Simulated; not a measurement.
# Be2Ge, PBE: a self-consistent calculation at fixed positions

Program: an electronic-structure code (development build), plane waves with its own PAW datasets. The cell is a known structure type with other elements put in, then strained and with its atoms displaced. It was generated, and needn't be a real material.

## Input

Lengths are in Å, energies in eV and positions fractional. Keys for the starting density, mixing and convergence are left out.

```yaml
crystal:
  lattice:
    - [0.070467, 2.528422, 2.506418]
    - [2.490119, 0.039045, 2.53784]
    - [2.449335, 2.519059, 0.07983]
  atoms:
    - { symbol: Be, position: [0.255297, 0.259927, 0.241332] }
    - { symbol: Be, position: [0.781078, 0.721911, 0.776208] }
    - { symbol: Ge, position: [0.050878, 0.99548, 0.934568] }
kpoints:
  mp_grid: { grid: [6, 6, 6], shift: [0.5, 0.5, 0.0] }
magnetization:
  spin_polarized: false
scf:
  occupations: { method: fermi_dirac }
  lower_state_search: "off"
hamiltonian:
  pseudopotentials: { kind: paw }
  xc: pbe
basis:
  ecutwfc: 420
```

## Result

- Free energy: -4478.5674 eV per cell, -1492.8558 eV per atom (its zero depends on the PAW datasets)
- Energy extrapolated to zero smearing: -4478.5630 eV per cell
- Valence electrons: 18
- k-points at the start of the run: 108
- Spin: not polarised

Electrons near each atom are the smooth valence density's integral over a sphere (radii in Å: Be 1.31, Ge 1.40). The spheres may overlap, only waves up to 11 Å⁻¹ are summed, and the values aren't ionic charges.

| Atom | Electrons |
|---|---|
| Be 1 | 2.69 |
| Be 2 | 2.65 |
| Ge 3 | 13.98 |

Long-wave Fourier components of the smooth valence density, as its integral over the cell times exp(-iG·r), in electrons:

| h k l | d, Å | Re | Im |
|---|---|---|---|
| 1 1 1 | 2.929 | 9.49 | 1.19 |
| 0 1 0 | 2.869 | 9.37 | 0.25 |
| 1 0 0 | 2.818 | 9.02 | -2.98 |
| 0 0 1 | 2.805 | 8.70 | 3.76 |
| 1 0 1 | 2.504 | 8.00 | 0.95 |
| 1 1 0 | 2.480 | 7.60 | -2.48 |
| 0 1 1 | 2.433 | 7.08 | 3.69 |
| 2 1 1 | 1.779 | 6.39 | -1.29 |
| 1 2 1 | 1.777 | 6.41 | 0.96 |
| 1 1 2 | 1.755 | 5.53 | 3.26 |
| 0 1 -1 | 1.745 | 5.89 | -2.38 |
| 1 -1 0 | 1.735 | 5.95 | -2.16 |
| 1 0 -1 | 1.699 | 4.61 | -4.17 |
| 2 1 2 | 1.524 | 5.44 | 1.20 |

This state isn't known to be the ground state.
